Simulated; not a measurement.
# B2Ir3Te, r2SCAN: a self-consistent calculation at fixed positions

Program: an electronic-structure code (development build), plane waves with its own PAW datasets. The cell is a known structure type with other elements put in, at an estimated volume. It was generated, and needn't be a real material.

## Input

Lengths are in Å, energies in eV and positions fractional. Keys for the starting density, mixing and convergence are left out.

```yaml
crystal:
  lattice:
    - [5.536031, 0.0, 0.0]
    - [2.768015, -4.799633, 0.0]
    - [0.066465, 0.0, -3.173131]
  atoms:
    - { symbol: B, position: [0.333, 0.334, 0.0] }
    - { symbol: B, position: [0.667, 0.666, 0.0] }
    - { symbol: Ir, position: [0.5, 0.5, 0.5] }
    - { symbol: Ir, position: [0.0, 0.5, 0.5] }
    - { symbol: Ir, position: [0.5, 0.0, 0.5] }
    - { symbol: Te, position: [0.0, 0.0, 0.0] }
kpoints:
  mp_grid: { grid: [4, 4, 6], shift: [0.0, 0.5, 0.0] }
magnetization:
  spin_polarized: false
scf:
  occupations: { method: fermi_dirac }
  lower_state_search: "off"
hamiltonian:
  pseudopotentials: { kind: paw }
  xc: r2scan
basis:
  ecutwfc: 500
```

## Result

- Free energy: -43152.4396 eV per cell, -7192.0733 eV per atom (its zero depends on the PAW datasets)
- Energy extrapolated to zero smearing: -43152.3899 eV per cell
- Valence electrons: 73
- k-points at the start of the run: 32
- Spin: not polarised

Electrons near each atom are the smooth valence density's integral over a sphere (radii in Å: B 1.15, Ir 1.40, Te 1.40). The spheres may overlap, only waves up to 11 Å⁻¹ are summed, and the values aren't ionic charges.

| Atom | Electrons |
|---|---|
| B 1 | 3.00 |
| B 2 | 3.00 |
| Ir 3 | 16.19 |
| Ir 4 | 16.19 |
| Ir 5 | 16.18 |
| Te 6 | 13.79 |

Long-wave Fourier components of the smooth valence density, as its integral over the cell times exp(-iG·r), in electrons:

| h k l | d, Å | Re | Im |
|---|---|---|---|
| 0 1 0 | 4.800 | -3.29 | 0.00 |
| 1 0 0 | 4.795 | -3.26 | 0.00 |
| 1 1 0 | 4.795 | -3.26 | 0.00 |
| 0 0 1 | 3.173 | -18.9 | 0.00 |
| 1 -1 0 | 2.770 | 1.66 | 0.00 |
| 1 2 0 | 2.770 | 1.66 | 0.00 |
| 2 1 0 | 2.767 | 1.66 | 0.00 |
| 1 0 1 | 2.668 | 15.9 | 0.00 |
| 1 1 1 | 2.668 | 15.9 | 0.00 |
| 0 1 1 | 2.647 | 15.8 | 0.00 |
| 0 1 -1 | 2.647 | 15.8 | 0.00 |
| 1 0 -1 | 2.624 | 15.7 | 0.00 |
| 1 1 -1 | 2.624 | 15.7 | 0.00 |
| 0 2 0 | 2.400 | 29.6 | 0.00 |

This state isn't known to be the ground state.
